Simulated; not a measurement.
# Ru2PrGe2C2Cl2O4Pb2, r2SCAN: a self-consistent calculation at fixed positions

Program: an electronic-structure code (development build), plane waves with its own PAW datasets. The cell is a stack of two films. It was generated, and needn't be a real material.

## Input

Lengths are in Å, energies in eV and positions fractional. Keys for the starting density, mixing and convergence are left out.

```yaml
crystal:
  lattice:
    - [4.324518, -0.081762, 0.001848]
    - [0.107013, -4.234967, 0.042335]
    - [0.006464, -0.14804, 14.868694]
  atoms:
    - { symbol: Ru, position: [0.41547, 0.236081, 0.130196] }
    - { symbol: Ru, position: [0.897423, 0.700515, 0.125716] }
    - { symbol: Pr, position: [0.387411, 0.717296, 0.302835] }
    - { symbol: Ge, position: [0.394112, 0.741309, 0.048129] }
    - { symbol: Ge, position: [0.890118, 0.238375, 0.2153] }
    - { symbol: C, position: [0.195369, 0.186853, 0.659689] }
    - { symbol: C, position: [0.477935, 0.90192, 0.660887] }
    - { symbol: Cl, position: [0.165643, 0.853682, 0.895322] }
    - { symbol: Cl, position: [0.496262, 0.228593, 0.420538] }
    - { symbol: O, position: [0.19444, 0.366182, 0.737818] }
    - { symbol: O, position: [0.026348, 0.198151, 0.588883] }
    - { symbol: O, position: [0.474288, 0.759407, 0.594638] }
    - { symbol: O, position: [0.635825, 0.867507, 0.734011] }
    - { symbol: Pb, position: [0.657094, 0.351412, 0.835859] }
    - { symbol: Pb, position: [0.017982, 0.732426, 0.489793] }
kpoints:
  mp_grid: { grid: [4, 4, 2], shift: [0.0, 0.0, 0.0] }
magnetization:
  spin_polarized: false
scf:
  occupations: { method: fermi_dirac }
  lower_state_search: standard
hamiltonian:
  pseudopotentials: { kind: paw }
  xc: r2scan
basis:
  ecutwfc: 500
```

## Result

- Free energy: -56122.2094 eV per cell, -3741.4806 eV per atom (its zero depends on the PAW datasets)
- Energy extrapolated to zero smearing: -56121.9708 eV per cell
- Valence electrons: 147
- k-points at the start of the run: 20
- Spin: not polarised

Electrons near each atom are the smooth valence density's integral over a sphere (radii in Å: Ru 1.40, Pr 1.40, Ge 1.40, C 1.06, Cl 1.28, O 0.95, Pb 1.40). The spheres may overlap, only waves up to 11 Å⁻¹ are summed, and the values aren't ionic charges.

| Atom | Electrons |
|---|---|
| Ru 1 | 15.23 |
| Ru 2 | 15.21 |
| Pr 3 | 10.40 |
| Ge 4 | 13.25 |
| Ge 5 | 13.32 |
| C 6 | 4.85 |
| C 7 | 5.77 |
| Cl 8 | 6.23 |
| Cl 9 | 6.29 |
| O 10 | 5.76 |
| O 11 | 5.91 |
| O 12 | 6.13 |
| O 13 | 5.93 |
| Pb 14 | 11.72 |
| Pb 15 | 11.85 |

Long-wave Fourier components of the smooth valence density, as its integral over the cell times exp(-iG·r), in electrons:

| h k l | d, Å | Re | Im |
|---|---|---|---|
| 0 0 1 | 14.867 | 11.5 | -15.4 |
| 0 0 2 | 7.433 | -9.28 | -30.7 |
| 0 0 3 | 4.955 | -24.8 | -13.5 |
| 1 0 0 | 4.321 | -8.66 | -7.06 |
| 0 1 0 | 4.232 | -1.95 | 7.55 |
| 1 0 1 | 4.149 | -9.09 | -1.51 |
| 1 0 -1 | 4.149 | -10.6 | 6.59 |
| 0 1 1 | 4.091 | -3.27 | 2.98 |
| 0 1 -1 | 4.049 | -7.32 | -3.66 |
| 1 0 2 | 3.736 | -1.12 | -15.7 |
| 1 0 -2 | 3.735 | 5.63 | -7.71 |
| 0 0 4 | 3.717 | -12.8 | -5.98 |
| 0 1 2 | 3.709 | 3.80 | 19.8 |
| 0 1 -2 | 3.646 | -0.07 | 28.9 |

This state isn't known to be the ground state.
